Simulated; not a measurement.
# RuF4, CAM-B3LYP: a self-consistent calculation at fixed positions

Program: an electronic-structure code (development build), plane waves with its own PAW datasets. The system is an isolated atom, molecule or cluster in a periodic box.

## Input

Lengths are in Å, energies in eV and positions fractional. Keys for the starting density, mixing and convergence are left out.

```yaml
crystal:
  lattice:
    - [14.438282, 0.0, 0.0]
    - [0.0, 14.583169, 0.0]
    - [0.0, 0.0, 14.471851]
  atoms:
    - { symbol: Ru, position: [0.510030342, 0.513961036, 0.516135476] }
    - { symbol: F, position: [0.406141536, 0.597893563, 0.517793696] }
    - { symbol: F, position: [0.467121996, 0.402106437, 0.559740476] }
    - { symbol: F, position: [0.593858464, 0.562436845, 0.594800552] }
    - { symbol: F, position: [0.55649087, 0.499134778, 0.405199448] }
kpoints:
  mp_grid: { grid: [1, 1, 1], shift: [0, 0, 0] }
magnetization:
  spin_polarized: false
scf:
  occupations: { method: fermi_dirac }
hamiltonian:
  pseudopotentials: { kind: paw }
  xc: cam_b3lyp
basis:
  ecutwfc: 420
```

## Result

- Free energy: -9131.7845 eV per cell, -1826.3569 eV per atom (its zero depends on the PAW datasets)
- Valence electrons: 44
- k-points at the start of the run: 1
- Spin: not polarised

Electrons near each atom are the smooth valence density's integral over a sphere (radii in Å: Ru 1.40, F 0.96). The spheres may overlap, only waves up to 11 Å⁻¹ are summed, and the values aren't ionic charges.

| Atom | Electrons |
|---|---|
| Ru 1 | 15.82 |
| F 2 | 6.65 |
| F 3 | 6.69 |
| F 4 | 6.73 |
| F 5 | 6.77 |

Long-wave Fourier components of the smooth valence density, as its integral over the cell times exp(-iG·r), in electrons:

| h k l | d, Å | Re | Im |
|---|---|---|---|
| 0 1 0 | 14.583 | -40.1 | 4.00 |
| 0 0 1 | 14.472 | -40.2 | 4.94 |
| 1 0 0 | 14.438 | -40.2 | 1.89 |
| 0 1 1 | 10.272 | 35.9 | -7.66 |
| 0 1 -1 | 10.272 | 37.2 | 0.20 |
| 1 1 0 | 10.260 | 36.6 | -5.42 |
| 1 -1 0 | 10.260 | 36.8 | 0.32 |
| 1 0 1 | 10.221 | 36.9 | -5.12 |
| 1 0 -1 | 10.221 | 36.8 | 3.36 |
| 1 1 1 | 8.370 | -33.5 | 6.70 |
| 1 1 -1 | 8.370 | -34.0 | 1.83 |
| 1 -1 1 | 8.370 | -33.7 | 3.12 |
| 1 -1 -1 | 8.370 | -33.0 | -5.36 |
| 0 2 0 | 7.292 | 29.8 | -7.21 |

This state isn't known to be the ground state.
